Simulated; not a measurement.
# Co2Sn2, PBEsol: a self-consistent calculation at fixed positions

Program: an electronic-structure code (development build), plane waves with its own PAW datasets. The cell is a known structure type with other elements put in, then strained and with its atoms displaced. It was generated, and needn't be a real material.

## Input

Lengths are in Å, energies in eV and positions fractional. Keys for the starting density, mixing and convergence are left out.

```yaml
crystal:
  lattice:
    - [1.916436, 3.32505, 0.019733]
    - [-1.981005, 3.362329, 0.06255]
    - [-0.060569, 0.067201, 5.63436]
  atoms:
    - { symbol: Co, position: [0.999352, 0.967411, 0.008521] }
    - { symbol: Co, position: [0.004892, 0.99182, 0.505668] }
    - { symbol: Sn, position: [0.323528, 0.382459, 0.222706] }
    - { symbol: Sn, position: [0.650678, 0.682795, 0.747845] }
kpoints:
  mp_grid: { grid: [5, 5, 3], shift: [0.0, 0.5, 0.0] }
magnetization:
  spin_polarized: false
scf:
  occupations: { method: fermi_dirac }
  lower_state_search: "off"
hamiltonian:
  pseudopotentials: { kind: paw }
  xc: pbesol
basis:
  ecutwfc: 420
```

## Result

- Free energy: -22084.9510 eV per cell, -5521.2378 eV per atom (its zero depends on the PAW datasets)
- Energy extrapolated to zero smearing: -22084.8906 eV per cell
- Valence electrons: 62
- k-points at the start of the run: 38
- Spin: not polarised

Electrons near each atom are the smooth valence density's integral over a sphere (radii in Å: Co 1.39, Sn 1.40). The spheres may overlap, only waves up to 11 Å⁻¹ are summed, and the values aren't ionic charges.

| Atom | Electrons |
|---|---|
| Co 1 | 16.84 |
| Co 2 | 16.59 |
| Sn 3 | 12.39 |
| Sn 4 | 12.36 |

Long-wave Fourier components of the smooth valence density, as its integral over the cell times exp(-iG·r), in electrons:

| h k l | d, Å | Re | Im |
|---|---|---|---|
| 0 0 1 | 5.632 | 1.83 | -0.11 |
| 0 1 0 | 3.394 | 16.1 | 5.63 |
| 1 1 0 | 3.342 | 19.4 | 3.93 |
| 1 0 0 | 3.339 | 17.4 | -1.12 |
| 0 1 1 | 2.947 | -13.7 | 3.24 |
| 1 1 1 | 2.905 | 13.9 | 1.69 |
| 1 0 -1 | 2.880 | 12.7 | 0.50 |
| 0 1 -1 | 2.868 | 11.0 | -1.38 |
| 1 0 1 | 2.864 | -13.7 | -2.21 |
| 1 1 -1 | 2.845 | -14.7 | 5.69 |
| 0 0 2 | 2.816 | 9.31 | -5.02 |
| 0 1 2 | 2.201 | 25.9 | 0.72 |
| 1 1 2 | 2.179 | 26.6 | 0.88 |
| 1 0 -2 | 2.159 | 27.7 | 0.78 |

This state isn't known to be the ground state.
